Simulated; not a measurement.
# Y4Sb2, a composed functional: a self-consistent calculation at fixed positions

Program: an electronic-structure code (development build), plane waves with its own PAW datasets. The cell is a known structure type with other elements put in, then strained and with its atoms displaced. It was generated, and needn't be a real material.

## Input

Lengths are in Å, energies in eV and positions fractional. Keys for the starting density, mixing and convergence are left out.

```yaml
crystal:
  lattice:
    - [0.171214, 4.998069, -0.160783]
    - [4.573904, 0.171214, 0.127199]
    - [2.151259, 2.864372, -8.621662]
  atoms:
    - { symbol: "Y", position: [0.528208, 0.973018, 0.994665] }
    - { symbol: "Y", position: [0.054798, 0.510804, 0.009638] }
    - { symbol: "Y", position: [0.364335, 0.406649, 0.337012] }
    - { symbol: "Y", position: [0.677784, 0.721114, 0.624835] }
    - { symbol: Sb, position: [0.198103, 0.119917, 0.701153] }
    - { symbol: Sb, position: [0.87467, 0.86842, 0.260335] }
kpoints:
  mp_grid: { grid: [4, 4, 2], shift: [0.0, 0.5, 0.5] }
magnetization:
  spin_polarized: false
scf:
  occupations: { method: fermi_dirac }
  lower_state_search: "off"
hamiltonian:
  pseudopotentials: { kind: paw }
  xc: { exchange: b88, correlation: vwn5 }
basis:
  ecutwfc: 420
```

## Result

- Free energy: -28757.7908 eV per cell, -4792.9651 eV per atom (its zero depends on the PAW datasets)
- Energy extrapolated to zero smearing: -28757.6615 eV per cell
- Valence electrons: 74
- k-points at the start of the run: 16
- Spin: not polarised

Electrons near each atom are the smooth valence density's integral over a sphere (radii in Å: Y 1.40, Sb 1.40). The spheres may overlap, only waves up to 11 Å⁻¹ are summed, and the values aren't ionic charges.

| Atom | Electrons |
|---|---|
| Y 1 | 8.91 |
| Y 2 | 8.94 |
| Y 3 | 8.80 |
| Y 4 | 8.81 |
| Sb 5 | 13.22 |
| Sb 6 | 13.28 |

Long-wave Fourier components of the smooth valence density, as its integral over the cell times exp(-iG·r), in electrons:

| h k l | d, Å | Re | Im |
|---|---|---|---|
| 0 0 1 | 8.581 | 2.55 | -2.35 |
| 1 0 1 | 4.871 | 12.2 | -3.83 |
| 1 0 0 | 4.698 | 3.22 | -2.98 |
| 0 1 0 | 4.471 | 8.51 | 5.65 |
| 0 1 1 | 4.346 | 8.14 | 5.83 |
| 0 0 2 | 4.290 | -9.31 | -6.37 |
| 1 0 2 | 3.888 | -5.53 | -1.13 |
| 0 1 -1 | 3.669 | -6.39 | -4.03 |
| 1 0 -1 | 3.636 | -6.18 | 3.05 |
| 1 1 1 | 3.495 | 19.5 | -3.57 |
| 0 1 2 | 3.471 | -6.51 | -4.29 |
| 1 -1 0 | 3.245 | 18.2 | 1.65 |
| 1 1 2 | 3.241 | -21.9 | 5.11 |
| 1 1 0 | 3.232 | -19.0 | 5.38 |

This state isn't known to be the ground state.
